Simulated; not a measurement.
# K2Te3, HSE06: a self-consistent calculation at fixed positions

Program: an electronic-structure code (development build), plane waves with its own PAW datasets. The cell is a known structure type with other elements put in, then strained and with its atoms displaced. It was generated, and needn't be a real material.

## Input

Lengths are in Å, energies in eV and positions fractional. Keys for the starting density, mixing and convergence are left out.

```yaml
crystal:
  lattice:
    - [2.270728, 3.859745, 0.053678]
    - [-2.234632, 3.838905, 0.01305]
    - [0.084703, -2.474487, 10.513184]
  atoms:
    - { symbol: K, position: [0.380298, 0.40169, 0.189237] }
    - { symbol: K, position: [0.592382, 0.619023, 0.804393] }
    - { symbol: Te, position: [0.797913, 0.789699, 0.354624] }
    - { symbol: Te, position: [0.222158, 0.208875, 0.638383] }
    - { symbol: Te, position: [0.982011, 0.013911, 0.008233] }
kpoints:
  mp_grid: { grid: [3, 3, 1], shift: [0, 0, 0] }
magnetization:
  spin_polarized: false
scf:
  occupations: { method: fermi_dirac, width: 0.0157 }
hamiltonian:
  pseudopotentials: { kind: paw }
  xc: hse06
basis:
  ecutwfc: 420
```

## Result

The hybrid ran on the mesh above. Its free energy and density were then corrected to a 5×5×2 mesh, by adding the change that a PBE run showed between the two meshes.

- Free energy: -24028.7673 eV per cell, -4805.7535 eV per atom (its zero depends on the PAW datasets)
- Valence electrons: 66
- k-points at the start of the run: 5
- Spin: not polarised

Electrons near each atom are the smooth valence density's integral over a sphere (radii in Å: K 1.40, Te 1.40). The spheres may overlap, only waves up to 11 Å⁻¹ are summed, and the values aren't ionic charges.

| Atom | Electrons |
|---|---|
| K 1 | 7.96 |
| K 2 | 7.93 |
| Te 3 | 13.90 |
| Te 4 | 13.92 |
| Te 5 | 14.05 |

Long-wave Fourier components of the smooth valence density, as its integral over the cell times exp(-iG·r), in electrons:

| h k l | d, Å | Re | Im |
|---|---|---|---|
| 0 0 1 | 10.533 | 2.07 | -1.10 |
| 0 0 2 | 5.266 | -3.00 | -2.04 |
| 1 0 0 | 3.885 | 7.00 | 0.11 |
| 0 1 0 | 3.841 | 7.55 | -0.38 |
| 1 1 -1 | 3.813 | 5.33 | 0.56 |
| 1 0 -1 | 3.768 | -5.38 | 3.78 |
| 0 1 -1 | 3.767 | -5.17 | -0.36 |
| 1 1 0 | 3.754 | -5.63 | 1.47 |
| 1 0 1 | 3.534 | 13.7 | -0.91 |
| 0 0 3 | 3.511 | 19.3 | -1.00 |
| 0 1 1 | 3.468 | 13.1 | -0.68 |
| 1 1 -2 | 3.437 | 14.7 | 0.14 |
| 1 1 1 | 3.313 | 39.6 | -0.52 |
| 0 1 -2 | 3.312 | 39.1 | -1.68 |

This state isn't known to be the ground state.
